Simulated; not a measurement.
# SmRh, RPBE: a self-consistent calculation at fixed positions

Program: an electronic-structure code (development build), plane waves with its own PAW datasets. The cell matches entry 1522389 of the Crystallography Open Database, at 1.043 times its volume per atom.

## Input

Lengths are in Å, energies in eV and positions fractional. Keys for the starting density, mixing and convergence are left out.

```yaml
crystal:
  lattice:
    - [3.51547282, 0.0, 0.0]
    - [0.0, 3.51547282, 0.0]
    - [0.0, 0.0, 3.51547282]
  atoms:
    - { symbol: Sm, position: [0.5, 0.5, 0.5] }
    - { symbol: Rh, position: [0.0, 0.0, 0.0] }
kpoints:
  mp_grid: { grid: [5, 5, 5], shift: [0.5, 0.5, 0.5] }
magnetization:
  spin_polarized: false
scf:
  occupations: { method: gaussian, width: 0.0354 }
  lower_state_search: "off"
hamiltonian:
  pseudopotentials: { kind: paw }
  xc: rpbe
basis:
  ecutwfc: 420
```

## Result

- Free energy: -14661.8729 eV per cell, -7330.9365 eV per atom (its zero depends on the PAW datasets)
- Energy extrapolated to zero smearing: -14661.8665 eV per cell
- Valence electrons: 33
- k-points at the start of the run: 10
- Spin: not polarised

Electrons near each atom are the smooth valence density's integral over a sphere (radii in Å: Sm 1.40, Rh 1.40). The spheres may overlap, only waves up to 11 Å⁻¹ are summed, and the values aren't ionic charges.

| Atom | Electrons |
|---|---|
| Sm 1 | 13.78 |
| Rh 2 | 16.13 |

Long-wave Fourier components of the smooth valence density, as its integral over the cell times exp(-iG·r), in electrons:

| h k l | d, Å | Re | Im |
|---|---|---|---|
| 0 0 1 | 3.515 | 2.13 | 0.00 |
| 0 1 0 | 3.515 | 2.13 | 0.00 |
| 1 0 0 | 3.515 | 2.13 | 0.00 |
| 0 1 1 | 2.486 | 15.9 | 0.00 |
| 0 1 -1 | 2.486 | 15.9 | 0.00 |
| 1 0 1 | 2.486 | 15.9 | 0.00 |
| 1 0 -1 | 2.486 | 15.9 | 0.00 |
| 1 1 0 | 2.486 | 15.9 | 0.00 |
| 1 -1 0 | 2.486 | 15.9 | 0.00 |
| 1 1 1 | 2.030 | 1.53 | 0.00 |
| 1 1 -1 | 2.030 | 1.53 | 0.00 |
| 1 -1 1 | 2.030 | 1.53 | 0.00 |
| 1 -1 -1 | 2.030 | 1.53 | 0.00 |
| 0 0 2 | 1.758 | 9.23 | 0.00 |

This state isn't known to be the ground state.
